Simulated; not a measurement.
# S4Tl3Ta, a composed functional: a self-consistent calculation at fixed positions

Program: an electronic-structure code (development build), plane waves with its own PAW datasets. The cell matches entry 2310548 of the Crystallography Open Database, at 1.026 times its volume per atom.

## Input

Lengths are in Å, energies in eV and positions fractional. Keys for the starting density, mixing and convergence are left out.

```yaml
crystal:
  lattice:
    - [-3.86809559, 3.86809559, 3.86809559]
    - [3.86809559, -3.86809559, 3.86809559]
    - [3.86809559, 3.86809559, -3.86809559]
  atoms:
    - { symbol: S, position: [0.36, 0.36, 0.36] }
    - { symbol: S, position: [0.64, 0.0, 0.0] }
    - { symbol: S, position: [0.0, 0.0, 0.64] }
    - { symbol: S, position: [0.0, 0.64, 0.0] }
    - { symbol: Tl, position: [0.0, 0.5, 0.5] }
    - { symbol: Tl, position: [0.5, 0.0, 0.5] }
    - { symbol: Tl, position: [0.5, 0.5, 0.0] }
    - { symbol: Ta, position: [0.0, 0.0, 0.0] }
kpoints:
  mp_grid: { grid: [4, 4, 4], shift: [0.0, 0.0, 0.0] }
magnetization:
  spin_polarized: false
scf:
  occupations: { method: cold, width: 0.1409 }
  lower_state_search: "off"
hamiltonian:
  pseudopotentials: { kind: paw }
  xc: { exchange: { pbe: 0.85, b88: 0.15 }, correlation: lyp }
basis:
  ecutwfc: 420
```

## Result

- Free energy: -47853.0361 eV per cell, -5981.6295 eV per atom (its zero depends on the PAW datasets)
- Energy extrapolated to zero smearing: -47853.0361 eV per cell
- Valence electrons: 76
- k-points at the start of the run: 8
- Spin: not polarised

Electrons near each atom are the smooth valence density's integral over a sphere (radii in Å: S 1.32, Tl 1.40, Ta 1.40). The spheres may overlap, only waves up to 11 Å⁻¹ are summed, and the values aren't ionic charges.

| Atom | Electrons |
|---|---|
| S 1 | 5.27 |
| S 2 | 5.27 |
| S 3 | 5.27 |
| S 4 | 5.27 |
| Tl 5 | 11.16 |
| Tl 6 | 11.16 |
| Tl 7 | 11.16 |
| Ta 8 | 11.08 |

Long-wave Fourier components of the smooth valence density, as its integral over the cell times exp(-iG·r), in electrons:

| h k l | d, Å | Re | Im |
|---|---|---|---|
| 0 0 1 | 5.470 | 3.21 | 0.00 |
| 0 1 0 | 5.470 | 3.21 | 0.00 |
| 0 1 -1 | 5.470 | 3.21 | 0.00 |
| 1 0 0 | 5.470 | 3.21 | 0.00 |
| 1 0 -1 | 5.470 | 3.21 | 0.00 |
| 1 -1 0 | 5.470 | 3.21 | 0.00 |
| 1 1 -1 | 3.868 | 24.6 | 0.00 |
| 1 -1 1 | 3.868 | 24.6 | 0.00 |
| 1 -1 -1 | 3.868 | 24.6 | 0.00 |
| 0 1 1 | 3.158 | -1.84 | 7.37 |
| 0 1 -2 | 3.158 | -1.84 | 7.37 |
| 0 2 -1 | 3.158 | -1.84 | -7.37 |
| 1 0 1 | 3.158 | -1.84 | 7.37 |
| 1 0 -2 | 3.158 | -1.84 | 7.37 |

This state isn't known to be the ground state.
